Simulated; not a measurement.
# PbPt3, r2SCAN: a self-consistent calculation at fixed positions

Program: an electronic-structure code (development build), plane waves with its own PAW datasets. The cell matches entry 1538799 of the Crystallography Open Database, at 1.014 times its volume per atom.

## Input

Lengths are in Å, energies in eV and positions fractional. Keys for the starting density, mixing and convergence are left out.

```yaml
crystal:
  lattice:
    - [4.06372372, 0.0, 0.0]
    - [0.0, 4.06372372, 0.0]
    - [0.0, 0.0, 4.06372372]
  atoms:
    - { symbol: Pb, position: [0.0, 0.0, 0.0] }
    - { symbol: Pt, position: [0.0, 0.5, 0.5] }
    - { symbol: Pt, position: [0.5, 0.0, 0.5] }
    - { symbol: Pt, position: [0.5, 0.5, 0.0] }
kpoints:
  mp_grid: { grid: [5, 5, 5], shift: [0.5, 0.5, 0.5] }
magnetization:
  spin_polarized: false
scf:
  occupations: { method: fermi_dirac }
  lower_state_search: "off"
hamiltonian:
  pseudopotentials: { kind: paw }
  xc: r2scan
basis:
  ecutwfc: 500
```

## Result

- Free energy: -49531.6922 eV per cell, -12382.9230 eV per atom (its zero depends on the PAW datasets)
- Energy extrapolated to zero smearing: -49531.6740 eV per cell
- Valence electrons: 68
- k-points at the start of the run: 10
- Spin: not polarised

Electrons near each atom are the smooth valence density's integral over a sphere (radii in Å: Pb 1.40, Pt 1.40). The spheres may overlap, only waves up to 11 Å⁻¹ are summed, and the values aren't ionic charges.

| Atom | Electrons |
|---|---|
| Pb 1 | 12.19 |
| Pt 2 | 17.06 |
| Pt 3 | 17.06 |
| Pt 4 | 17.06 |

Long-wave Fourier components of the smooth valence density, as its integral over the cell times exp(-iG·r), in electrons:

| h k l | d, Å | Re | Im |
|---|---|---|---|
| 0 0 1 | 4.064 | -3.95 | 0.00 |
| 0 1 0 | 4.064 | -3.95 | 0.00 |
| 1 0 0 | 4.064 | -3.95 | 0.00 |
| 0 1 1 | 2.873 | -3.32 | 0.00 |
| 0 1 -1 | 2.873 | -3.32 | 0.00 |
| 1 0 1 | 2.873 | -3.32 | 0.00 |
| 1 0 -1 | 2.873 | -3.32 | 0.00 |
| 1 1 0 | 2.873 | -3.32 | 0.00 |
| 1 -1 0 | 2.873 | -3.32 | 0.00 |
| 1 1 1 | 2.346 | 30.2 | 0.00 |
| 1 1 -1 | 2.346 | 30.2 | 0.00 |
| 1 -1 1 | 2.346 | 30.2 | 0.00 |
| 1 -1 -1 | 2.346 | 30.2 | 0.00 |
| 0 0 2 | 2.032 | 24.1 | 0.00 |

This state isn't known to be the ground state.
